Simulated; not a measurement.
# Br10Li6, r2SCAN: a self-consistent calculation at fixed positions

Program: an electronic-structure code (development build), plane waves with its own PAW datasets. The cell is a known structure type with other elements put in, then strained and with its atoms displaced. It was generated, and needn't be a real material.

## Input

Lengths are in Å, energies in eV and positions fractional. Keys for the starting density, mixing and convergence are left out.

```yaml
crystal:
  lattice:
    - [0.012936, 6.719189, -0.014099]
    - [7.76721, -3.344318, -0.099771]
    - [0.815307, 0.016906, -7.248064]
  atoms:
    - { symbol: Br, position: [0.06312, 0.998792, 0.765089] }
    - { symbol: Br, position: [0.929189, 0.014519, 0.246174] }
    - { symbol: Li, position: [0.48804, 0.499435, 0.003258] }
    - { symbol: Li, position: [0.001827, 0.499358, 0.507756] }
    - { symbol: Br, position: [0.535442, 0.823651, 0.931798] }
    - { symbol: Br, position: [0.731404, 0.179164, 0.567782] }
    - { symbol: Br, position: [0.459477, 0.172935, 0.075117] }
    - { symbol: Br, position: [0.293869, 0.833891, 0.416058] }
    - { symbol: Li, position: [0.662569, 0.785126, 0.580068] }
    - { symbol: Li, position: [0.882823, 0.206974, 0.948661] }
    - { symbol: Li, position: [0.320566, 0.200248, 0.430396] }
    - { symbol: Li, position: [0.121475, 0.794279, 0.080872] }
    - { symbol: Br, position: [0.295709, 0.451675, 0.694661] }
    - { symbol: Br, position: [0.839607, 0.55403, 0.806652] }
    - { symbol: Br, position: [0.719831, 0.569431, 0.314609] }
    - { symbol: Br, position: [0.148258, 0.432958, 0.170622] }
kpoints:
  mp_grid: { grid: [3, 3, 3], shift: [0.0, 0.0, 0.5] }
magnetization:
  spin_polarized: false
scf:
  occupations: { method: fermi_dirac }
  lower_state_search: "off"
hamiltonian:
  pseudopotentials: { kind: paw }
  xc: r2scan
basis:
  ecutwfc: 500
```

## Result

- Free energy: -29175.7089 eV per cell, -1823.4818 eV per atom (its zero depends on the PAW datasets)
- Energy extrapolated to zero smearing: -29175.4101 eV per cell
- Valence electrons: 88
- k-points at the start of the run: 14
- Spin: not polarised

Electrons near each atom are the smooth valence density's integral over a sphere (radii in Å: Br 1.40, Li 1.40). The spheres may overlap, only waves up to 11 Å⁻¹ are summed, and the values aren't ionic charges.

| Atom | Electrons |
|---|---|
| Br 1 | 5.95 |
| Br 2 | 5.95 |
| Li 3 | 2.81 |
| Li 4 | 2.73 |
| Br 5 | 5.99 |
| Br 6 | 5.98 |
| Br 7 | 5.98 |
| Br 8 | 6.00 |
| Li 9 | 2.34 |
| Li 10 | 2.40 |
| Li 11 | 2.31 |
| Li 12 | 2.36 |
| Br 13 | 6.04 |
| Br 14 | 6.02 |
| Br 15 | 6.03 |
| Br 16 | 6.04 |

Long-wave Fourier components of the smooth valence density, as its integral over the cell times exp(-iG·r), in electrons:

| h k l | d, Å | Re | Im |
|---|---|---|---|
| 0 1 0 | 7.713 | -1.77 | -0.33 |
| 0 0 1 | 7.236 | 1.53 | -0.52 |
| 1 0 0 | 6.168 | 2.02 | 0.23 |
| 1 -1 0 | 6.152 | 1.77 | 1.46 |
| 0 1 1 | 5.642 | -0.36 | -2.04 |
| 0 1 -1 | 4.975 | 0.77 | 1.07 |
| 1 0 1 | 4.824 | -5.85 | -1.40 |
| 1 -1 -1 | 4.798 | 6.56 | -0.01 |
| 1 -1 1 | 4.584 | 1.00 | 1.45 |
| 1 0 -1 | 4.574 | -0.14 | -1.09 |
| 1 1 0 | 4.090 | 0.32 | -1.91 |
| 1 -2 0 | 4.077 | -1.13 | -0.12 |
| 0 2 0 | 3.857 | 8.01 | -0.97 |
| 1 1 1 | 3.728 | -0.40 | 1.37 |

This state isn't known to be the ground state.
